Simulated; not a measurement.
# CsPb4As3, r2SCAN: a self-consistent calculation at fixed positions

Program: an electronic-structure code (development build), plane waves with its own PAW datasets. The cell is a known structure type with other elements put in, at an estimated volume. It was generated, and needn't be a real material.

## Input

Lengths are in Å, energies in eV and positions fractional. Keys for the starting density, mixing and convergence are left out.

```yaml
crystal:
  lattice:
    - [4.72233, 0.0, 0.0]
    - [0.0, 4.72233, 0.0]
    - [0.0, 0.0, 11.945668]
  atoms:
    - { symbol: Cs, position: [0.0, 0.0, 0.5] }
    - { symbol: Pb, position: [0.0, 0.5, 0.15487] }
    - { symbol: Pb, position: [0.5, 0.0, 0.15487] }
    - { symbol: Pb, position: [0.0, 0.5, 0.84513] }
    - { symbol: Pb, position: [0.5, 0.0, 0.84513] }
    - { symbol: As, position: [0.5, 0.5, 0.28373] }
    - { symbol: As, position: [0.5, 0.5, 0.71627] }
    - { symbol: As, position: [0.0, 0.0, 0.0] }
kpoints:
  mp_grid: { grid: [4, 4, 2], shift: [0.0, 0.0, 0.5] }
magnetization:
  spin_polarized: false
scf:
  occupations: { method: fermi_dirac }
  lower_state_search: "off"
hamiltonian:
  pseudopotentials: { kind: paw }
  xc: r2scan
basis:
  ecutwfc: 500
```

## Result

- Free energy: -67963.2836 eV per cell, -8495.4105 eV per atom (its zero depends on the PAW datasets)
- Energy extrapolated to zero smearing: -67963.2338 eV per cell
- Valence electrons: 110
- k-points at the start of the run: 6
- Spin: not polarised

Electrons near each atom are the smooth valence density's integral over a sphere (radii in Å: Cs 1.40, Pb 1.40, As 1.40). The spheres may overlap, only waves up to 11 Å⁻¹ are summed, and the values aren't ionic charges.

| Atom | Electrons |
|---|---|
| Cs 1 | 6.68 |
| Pb 2 | 12.07 |
| Pb 3 | 12.07 |
| Pb 4 | 12.07 |
| Pb 5 | 12.07 |
| As 6 | 14.04 |
| As 7 | 14.04 |
| As 8 | 14.00 |

Long-wave Fourier components of the smooth valence density, as its integral over the cell times exp(-iG·r), in electrons:

| h k l | d, Å | Re | Im |
|---|---|---|---|
| 0 0 1 | 11.946 | 30.2 | 0.00 |
| 0 0 2 | 5.973 | -21.7 | 0.00 |
| 0 1 0 | 4.722 | -7.25 | 0.00 |
| 1 0 0 | 4.722 | -7.25 | 0.00 |
| 0 1 1 | 4.392 | 12.4 | 0.00 |
| 0 1 -1 | 4.392 | 12.4 | 0.00 |
| 1 0 1 | 4.392 | 12.4 | 0.00 |
| 1 0 -1 | 4.392 | 12.4 | 0.00 |
| 0 0 3 | 3.982 | -15.8 | 0.00 |
| 0 1 2 | 3.704 | 36.4 | 0.00 |
| 0 1 -2 | 3.704 | 36.4 | 0.00 |
| 1 0 2 | 3.704 | 36.4 | 0.00 |
| 1 0 -2 | 3.704 | 36.4 | 0.00 |
| 1 1 0 | 3.339 | 2.79 | 0.00 |

This state isn't known to be the ground state.
